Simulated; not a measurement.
# Se8Hg2Sn2Ag4, a composed functional: a self-consistent calculation at fixed positions

Program: an electronic-structure code (development build), plane waves with its own PAW datasets. The cell is strained, with displaced atoms. It was generated, and needn't be a real material.

## Input

Lengths are in Å, energies in eV and positions fractional. Keys for the starting density, mixing and convergence are left out.

```yaml
crystal:
  lattice:
    - [8.265619, -0.06525, -0.062036]
    - [-0.056605, 7.288269, 0.078603]
    - [-0.051251, 0.074856, 6.816492]
  atoms:
    - { symbol: Se, position: [0.000668, 0.681389, 0.112584] }
    - { symbol: Se, position: [0.498849, 0.340188, 0.675043] }
    - { symbol: Hg, position: [0.004921, 0.611697, 0.518364] }
    - { symbol: Hg, position: [0.484689, 0.363638, 0.000202] }
    - { symbol: Se, position: [0.275913, 0.201521, 0.146359] }
    - { symbol: Se, position: [0.2245, 0.802626, 0.661248] }
    - { symbol: Se, position: [0.749063, 0.185127, 0.103697] }
    - { symbol: Se, position: [0.777628, 0.810859, 0.609818] }
    - { symbol: Sn, position: [0.972451, 0.309836, 0.026497] }
    - { symbol: Sn, position: [0.487685, 0.601775, 0.503515] }
    - { symbol: Ag, position: [0.285151, 0.161955, 0.506358] }
    - { symbol: Ag, position: [0.252307, 0.847066, 0.991277] }
    - { symbol: Ag, position: [0.761273, 0.169075, 0.518258] }
    - { symbol: Ag, position: [0.738973, 0.810977, 0.011349] }
    - { symbol: Se, position: [0.999469, 0.317465, 0.666066] }
    - { symbol: Se, position: [0.504418, 0.704054, 0.108115] }
kpoints:
  mp_grid: { grid: [2, 3, 3], shift: [0.0, 0.5, 0.5] }
magnetization:
  spin_polarized: false
scf:
  occupations: { method: fermi_dirac, width: 0.1237 }
  lower_state_search: "off"
hamiltonian:
  pseudopotentials: { kind: paw }
  xc: { exchange: slater, correlation: pbe }
basis:
  ecutwfc: 420
```

## Result

- Free energy: -110877.9314 eV per cell, -6929.8707 eV per atom (its zero depends on the PAW datasets)
- Energy extrapolated to zero smearing: -110877.8497 eV per cell
- Valence electrons: 272
- k-points at the start of the run: 10
- Spin: not polarised

Electrons near each atom are the smooth valence density's integral over a sphere (radii in Å: Se 1.40, Hg 1.40, Sn 1.40, Ag 1.40). The spheres may overlap, only waves up to 11 Å⁻¹ are summed, and the values aren't ionic charges.

| Atom | Electrons |
|---|---|
| Se 1 | 14.99 |
| Se 2 | 15.61 |
| Hg 3 | 18.82 |
| Hg 4 | 19.02 |
| Se 5 | 15.19 |
| Se 6 | 15.12 |
| Se 7 | 15.36 |
| Se 8 | 14.94 |
| Sn 9 | 12.60 |
| Sn 10 | 12.30 |
| Ag 11 | 18.07 |
| Ag 12 | 18.27 |
| Ag 13 | 18.02 |
| Ag 14 | 18.32 |
| Se 15 | 15.26 |
| Se 16 | 15.29 |

Long-wave Fourier components of the smooth valence density, as its integral over the cell times exp(-iG·r), in electrons:

| h k l | d, Å | Re | Im |
|---|---|---|---|
| 1 0 0 | 8.264 | -1.66 | -0.33 |
| 0 1 0 | 7.286 | -9.77 | -3.93 |
| 0 0 1 | 6.815 | 9.91 | 10.9 |
| 1 -1 0 | 5.508 | 2.00 | -12.6 |
| 1 1 0 | 5.424 | 1.89 | 12.0 |
| 1 0 -1 | 5.296 | -17.6 | -3.44 |
| 1 0 1 | 5.220 | -13.7 | 5.55 |
| 0 1 1 | 5.032 | 4.53 | 8.28 |
| 0 1 -1 | 4.924 | 4.92 | 17.1 |
| 1 -1 -1 | 4.339 | 1.16 | 6.62 |
| 1 1 1 | 4.257 | 6.82 | 3.06 |
| 1 1 -1 | 4.231 | 12.7 | -20.3 |
| 1 -1 1 | 4.230 | 9.69 | -1.47 |
| 2 0 0 | 4.132 | -7.08 | 17.6 |

This state isn't known to be the ground state.
